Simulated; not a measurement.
# Co2TaGa, a composed functional: a self-consistent calculation at fixed positions

Program: an electronic-structure code (development build), plane waves with its own PAW datasets. The cell is a known structure type with other elements put in, then strained and with its atoms displaced. It was generated, and needn't be a real material.

## Input

Lengths are in Å, energies in eV and positions fractional. Keys for the starting density, mixing and convergence are left out.

```yaml
crystal:
  lattice:
    - [-0.084656, 3.147378, 2.906643]
    - [2.965545, 0.031632, 2.790354]
    - [3.018547, 3.084091, -0.02137]
  atoms:
    - { symbol: Co, position: [0.212802, 0.243597, 0.236546] }
    - { symbol: Co, position: [0.724502, 0.76781, 0.713339] }
    - { symbol: Ta, position: [0.468741, 0.463737, 0.551871] }
    - { symbol: Ga, position: [0.957448, 0.000744, 0.975544] }
kpoints:
  mp_grid: { grid: [5, 5, 5], shift: [0.0, 0.0, 0.5] }
magnetization:
  spin_polarized: false
scf:
  occupations: { method: fermi_dirac }
  lower_state_search: "off"
hamiltonian:
  pseudopotentials: { kind: paw }
  xc: { exchange: r2scan, correlation: pbe }
basis:
  ecutwfc: 500
```

## Result

- Free energy: -23993.9613 eV per cell, -5998.4903 eV per atom (its zero depends on the PAW datasets)
- Energy extrapolated to zero smearing: -23993.8982 eV per cell
- Valence electrons: 60
- k-points at the start of the run: 63
- Spin: not polarised

Electrons near each atom are the smooth valence density's integral over a sphere (radii in Å: Co 1.39, Ta 1.40, Ga 1.40). The spheres may overlap, only waves up to 11 Å⁻¹ are summed, and the values aren't ionic charges.

| Atom | Electrons |
|---|---|
| Co 1 | 17.03 |
| Co 2 | 17.07 |
| Ta 3 | 11.35 |
| Ga 4 | 12.43 |

Long-wave Fourier components of the smooth valence density, as the integral over the cell of the density times exp(-iG·r), in electrons:

| h k l | d, Å | Re | Im |
|---|---|---|---|
| 1 0 0 | 3.559 | 2.88 | 1.29 |
| 0 0 1 | 3.461 | 0.51 | 3.67 |
| 1 1 1 | 3.424 | 0.37 | 2.88 |
| 0 1 0 | 3.373 | 4.49 | -1.82 |
| 1 0 1 | 3.099 | -8.91 | -6.09 |
| 0 1 1 | 3.032 | -9.62 | -2.41 |
| 1 1 0 | 2.856 | -10.1 | 0.94 |
| 1 -1 0 | 2.177 | 31.0 | 6.59 |
| 1 1 2 | 2.157 | 28.1 | 12.4 |
| 2 1 1 | 2.134 | 26.9 | 15.7 |
| 1 0 -1 | 2.129 | 30.6 | 3.53 |
| 0 1 -1 | 2.068 | 29.2 | -2.97 |
| 1 2 1 | 2.032 | 28.2 | 9.30 |
| 2 0 1 | 1.881 | 2.09 | 4.04 |

This state isn't known to be the ground state. Spin polarisation was switched off, and a magnetic state may lie much lower.
